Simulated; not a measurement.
# In, r2SCAN: a self-consistent calculation at fixed positions

Program: an electronic-structure code (development build), plane waves with its own PAW datasets. The cell matches entry 9017522 of the Crystallography Open Database, at 1.004 times its volume per atom.

## Input

Lengths are in Å, energies in eV and positions fractional. Keys for the starting density, mixing and convergence are left out.

```yaml
crystal:
  lattice:
    - [-1.62813154, 1.62813154, 2.47711695]
    - [1.62813154, -1.62813154, 2.47711695]
    - [1.62813154, 1.62813154, -2.47711695]
  atoms:
    - { symbol: In, position: [0.0, 0.0, 0.0] }
kpoints:
  mp_grid: { grid: [7, 7, 8], shift: [0.5, 0.5, 0.5] }
magnetization:
  spin_polarized: false
scf:
  occupations: { method: gaussian, width: 0.1073 }
  lower_state_search: "off"
hamiltonian:
  pseudopotentials: { kind: paw }
  xc: r2scan
basis:
  ecutwfc: 500
```

## Result

- Free energy: -5611.8216 eV per cell, -5611.8216 eV per atom (its zero depends on the PAW datasets)
- Energy extrapolated to zero smearing: -5611.8202 eV per cell
- Valence electrons: 13
- k-points at the start of the run: 112
- Spin: not polarised

Electrons near each atom are the smooth valence density's integral over a sphere (radii in Å: In 1.40). The spheres may overlap, only waves up to 11 Å⁻¹ are summed, and the values aren't ionic charges.

| Atom | Electrons |
|---|---|
| In 1 | 11.37 |

Long-wave Fourier components of the smooth valence density, as its integral over the cell times exp(-iG·r), in electrons:

| h k l | d, Å | Re | Im |
|---|---|---|---|
| 0 1 0 | 2.721 | 6.88 | 0.00 |
| 0 1 -1 | 2.721 | 6.88 | 0.00 |
| 1 0 0 | 2.721 | 6.88 | 0.00 |
| 1 0 -1 | 2.721 | 6.88 | 0.00 |
| 1 1 -1 | 2.477 | 6.24 | 0.00 |
| 0 0 1 | 2.303 | 5.69 | 0.00 |
| 1 -1 0 | 2.303 | 5.70 | 0.00 |
| 0 2 -1 | 1.687 | 3.62 | 0.00 |
| 1 1 0 | 1.687 | 3.62 | 0.00 |
| 1 1 -2 | 1.687 | 3.62 | 0.00 |
| 2 0 -1 | 1.687 | 3.62 | 0.00 |
| 1 -1 1 | 1.628 | 3.39 | 0.00 |
| 1 -1 -1 | 1.628 | 3.39 | 0.00 |
| 1 2 -2 | 1.473 | 2.73 | 0.00 |

This state isn't known to be the ground state.
